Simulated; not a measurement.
# OsCaBa2O6, PBE +U: a self-consistent calculation at fixed positions

Program: an electronic-structure code (development build), plane waves with its own PAW datasets. The cell is a known structure type with other elements put in, at an estimated volume. It was generated, and needn't be a real material.

## Input

Lengths are in Å, energies in eV and positions fractional. Keys for the starting density, mixing and convergence are left out.

```yaml
crystal:
  lattice:
    - [0.0, 4.23649906, 4.23649906]
    - [4.23649906, 0.0, 4.23649906]
    - [4.23649906, 4.23649906, 0.0]
  atoms:
    - { symbol: Os, position: [0.0, 0.0, 0.0], spin: 2.0 }
    - { symbol: Ca, position: [0.5, 0.5, 0.5] }
    - { symbol: Ba, position: [0.25, 0.25, 0.25] }
    - { symbol: Ba, position: [0.75, 0.75, 0.75] }
    - { symbol: O, position: [0.76909011, 0.23090989, 0.23090989] }
    - { symbol: O, position: [0.23090989, 0.76909011, 0.76909011] }
    - { symbol: O, position: [0.23090989, 0.76909011, 0.23090989] }
    - { symbol: O, position: [0.76909011, 0.23090989, 0.76909011] }
    - { symbol: O, position: [0.23090989, 0.23090989, 0.76909011] }
    - { symbol: O, position: [0.76909011, 0.76909011, 0.23090989] }
kpoints:
  mp_grid: { grid: [4, 4, 4], shift: [0.0, 0.0, 0.0] }
magnetization:
  spin_polarized: true
scf:
  occupations: { method: fermi_dirac, width: 0.0612 }
hamiltonian:
  pseudopotentials: { kind: paw }
  xc: pbe
  hubbard:
    projectors: all-electron-ortho-atomic
    sites: [{ species: Os, l: d, u_eff: 1.47 }]
basis:
  ecutwfc: 420
```

## Result

- Free energy: -28511.6325 eV per cell, -2851.1632 eV per atom (its zero depends on the PAW datasets)
- Energy extrapolated to zero smearing: -28511.6038 eV per cell
- Valence electrons: 82
- k-points at the start of the run: 8
- Spin: collinear
- Total spin moment of the cell: about 2.0 μB

Electrons near each atom are the smooth valence density's integral over a sphere (radii in Å: Os 1.40, Ca 1.40, Ba 1.40, O 0.95). The spheres may overlap, only waves up to 11 Å⁻¹ are summed, and the values aren't ionic charges. The spin moments are the program's own, from other spheres that don't overlap.

| Atom | Electrons | Spin moment, μB |
|---|---|---|
| Os 1 | 15.50 | 0.92 |
| Ca 2 | 8.78 | 0.01 |
| Ba 3 | 7.34 | 0.01 |
| Ba 4 | 7.34 | 0.01 |
| O 5 | 5.67 | 0.06 |
| O 6 | 5.67 | 0.06 |
| O 7 | 5.67 | 0.06 |
| O 8 | 5.67 | 0.06 |
| O 9 | 5.67 | 0.06 |
| O 10 | 5.67 | 0.06 |

Eigenvalues of the Hubbard occupation matrices (spin up; spin down):

- Os 1 5d: 0.48 0.48 0.85 0.85 0.85; 0.42 0.42 0.42 0.46 0.46

Long-wave Fourier components of the smooth valence density, as its integral over the cell times exp(-iG·r), in electrons:

| h k l | d, Å | Re | Im |
|---|---|---|---|
| 0 0 1 | 4.892 | 8.60 | 0.00 |
| 0 1 0 | 4.892 | 8.60 | 0.00 |
| 1 0 0 | 4.892 | 8.60 | 0.00 |
| 1 1 1 | 4.892 | 8.60 | 0.00 |
| 0 1 1 | 4.237 | 18.4 | 0.00 |
| 1 0 1 | 4.237 | 18.4 | 0.00 |
| 1 1 0 | 4.237 | 18.4 | 0.00 |
| 0 1 -1 | 2.996 | 12.7 | 0.00 |
| 1 0 -1 | 2.996 | 12.7 | 0.00 |
| 1 1 2 | 2.996 | 12.7 | 0.00 |
| 1 2 1 | 2.996 | 12.7 | 0.00 |
| 1 -1 0 | 2.996 | 12.7 | 0.00 |
| 2 1 1 | 2.996 | 12.7 | 0.00 |
| 0 1 2 | 2.555 | 1.56 | 0.00 |

This state isn't known to be the ground state.
